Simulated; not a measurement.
# Si4Ru6La2, r2SCAN with spin-orbit coupling: a self-consistent calculation at fixed positions

Program: an electronic-structure code (development build), plane waves with its own PAW datasets. The cell is strained, with displaced atoms. It was generated, and needn't be a real material.

## Input

Lengths are in Å, energies in eV and positions fractional. Keys for the starting density, mixing and convergence are left out.

```yaml
crystal:
  lattice:
    - [2.800064, 4.778569, -0.077164]
    - [-2.940396, 4.85959, -0.000639]
    - [-0.095992, -0.056347, 7.191714]
  atoms:
    - { symbol: Si, position: [0.354854, 0.277087, 0.980496] }
    - { symbol: Si, position: [0.661051, 0.654286, 0.508289] }
    - { symbol: Si, position: [0.697811, 0.645334, 0.012617] }
    - { symbol: Si, position: [0.322733, 0.358085, 0.488865] }
    - { symbol: Ru, position: [0.474534, 0.532164, 0.227486] }
    - { symbol: Ru, position: [0.48997, 0.981955, 0.751994] }
    - { symbol: Ru, position: [0.016511, 0.478222, 0.220845] }
    - { symbol: Ru, position: [0.487344, 0.525497, 0.763776] }
    - { symbol: Ru, position: [0.49784, 0.012612, 0.265] }
    - { symbol: Ru, position: [0.021019, 0.52853, 0.752925] }
    - { symbol: La, position: [0.989327, 0.01027, 0.022084] }
    - { symbol: La, position: [0.006291, 0.016531, 0.497251] }
kpoints:
  mp_grid: { grid: [4, 4, 3], shift: [0.5, 0.5, 0.5] }
magnetization:
  noncollinear: true
  spin_orbit: true
scf:
  occupations: { method: fermi_dirac }
hamiltonian:
  pseudopotentials: { kind: paw_fr }
  xc: r2scan
basis:
  ecutwfc: 500
```

## Result

- Free energy: -50368.9645 eV per cell, -4197.4137 eV per atom (its zero depends on the PAW datasets)
- Energy extrapolated to zero smearing: -50368.8306 eV per cell
- Valence electrons: 134
- k-points at the start of the run: 24
- Spin: spinor wavefunctions, with every site's spin moment under 0.01 μB

Electrons near each atom are the smooth valence density's integral over a sphere (radii in Å: Si 1.40, Ru 1.40, La 1.40). The spheres may overlap, only waves up to 11 Å⁻¹ are summed, and the values aren't ionic charges.

| Atom | Electrons |
|---|---|
| Si 1 | 4.24 |
| Si 2 | 3.85 |
| Si 3 | 4.41 |
| Si 4 | 3.87 |
| Ru 5 | 15.47 |
| Ru 6 | 15.47 |
| Ru 7 | 15.61 |
| Ru 8 | 15.49 |
| Ru 9 | 15.41 |
| Ru 10 | 15.46 |
| La 11 | 8.27 |
| La 12 | 8.22 |

Long-wave Fourier components of the smooth valence density, as its integral over the cell times exp(-iG·r), in electrons:

| h k l | d, Å | Re | Im |
|---|---|---|---|
| 0 0 1 | 7.189 | 4.98 | -0.95 |
| 0 1 0 | 4.993 | -16.2 | 4.13 |
| 1 0 0 | 4.868 | -16.5 | -6.74 |
| 1 1 0 | 4.817 | -16.1 | -0.78 |
| 0 1 1 | 4.130 | -10.9 | -1.02 |
| 1 0 -1 | 4.090 | 0.52 | 1.59 |
| 0 1 -1 | 4.073 | 0.21 | 1.23 |
| 1 1 -1 | 4.033 | 1.33 | 0.89 |
| 1 0 1 | 3.973 | 0.90 | -0.61 |
| 1 1 1 | 3.972 | -0.30 | -0.02 |
| 0 0 2 | 3.595 | -48.8 | -3.51 |
| 0 1 2 | 2.938 | 23.5 | 0.36 |
| 1 0 -2 | 2.936 | 24.4 | 10.5 |
| 1 1 -2 | 2.904 | 24.1 | -0.09 |

This state isn't known to be the ground state.
